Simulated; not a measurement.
# VYO3, HSE06: a self-consistent calculation at fixed positions

Program: an electronic-structure code (development build), plane waves with its own PAW datasets. The cell is a known structure type with other elements put in, at an estimated volume. It was generated, and needn't be a real material.

## Input

Lengths are in Å, energies in eV and positions fractional. Keys for the starting density, mixing and convergence are left out.

```yaml
crystal:
  lattice:
    - [3.86399427, 0.0, 0.0]
    - [0.0, 3.86399427, 0.0]
    - [0.0, 0.0, 3.86399427]
  atoms:
    - { symbol: V, position: [0.5, 0.5, 0.5], spin: 2.0 }
    - { symbol: "Y", position: [0.0, 0.0, 0.0] }
    - { symbol: O, position: [0.5, 0.5, 0.0] }
    - { symbol: O, position: [0.0, 0.5, 0.5] }
    - { symbol: O, position: [0.5, 0.0, 0.5] }
kpoints:
  mp_grid: { grid: [5, 5, 5], shift: [0, 0, 0] }
magnetization:
  spin_polarized: true
scf:
  occupations: { method: fermi_dirac }
hamiltonian:
  pseudopotentials: { kind: paw }
  xc: hse06
basis:
  ecutwfc: 420
```

## Result

- Free energy: -8470.6857 eV per cell, -1694.1371 eV per atom (its zero depends on the PAW datasets)
- Energy extrapolated to zero smearing: -8470.6847 eV per cell
- Valence electrons: 42
- k-points at the start of the run: 10
- Spin: collinear
- Total spin moment of the cell: about 2.0 μB

Electrons near each atom are the smooth valence density's integral over a sphere (radii in Å: V 1.40, Y 1.40, O 0.95). The spheres may overlap, only waves up to 11 Å⁻¹ are summed, and the values aren't ionic charges. The spin moments are the program's own, from other spheres that don't overlap.

| Atom | Electrons | Spin moment, μB |
|---|---|---|
| V 1 | 13.51 | 1.46 |
| Y 2 | 8.49 | 0.02 |
| O 3 | 5.79 | 0.02 |
| O 4 | 5.79 | 0.02 |
| O 5 | 5.79 | 0.02 |

Long-wave Fourier components of the smooth valence density, as the integral over the cell of the density times exp(-iG·r), in electrons:

| h k l | d, Å | Re | Im |
|---|---|---|---|
| 0 0 1 | 3.864 | -8.25 | 0.00 |
| 0 1 0 | 3.864 | -8.25 | 0.00 |
| 1 0 0 | 3.864 | -8.25 | 0.00 |
| 0 1 1 | 2.732 | 8.00 | 0.00 |
| 0 1 -1 | 2.732 | 8.11 | 0.00 |
| 1 0 1 | 2.732 | 8.00 | 0.00 |
| 1 0 -1 | 2.732 | 8.11 | 0.00 |
| 1 1 0 | 2.732 | 8.11 | 0.00 |
| 1 -1 0 | 2.732 | 8.00 | 0.00 |
| 1 1 1 | 2.231 | 7.56 | 0.00 |
| 1 1 -1 | 2.231 | 7.47 | 0.00 |
| 1 -1 1 | 2.231 | 7.56 | 0.00 |
| 1 -1 -1 | 2.231 | 7.56 | 0.00 |
| 0 0 2 | 1.932 | 16.8 | 0.00 |

This state isn't known to be the ground state. A hybrid can settle in a wrong state on a partly filled d or f shell, so these values are doubtful.
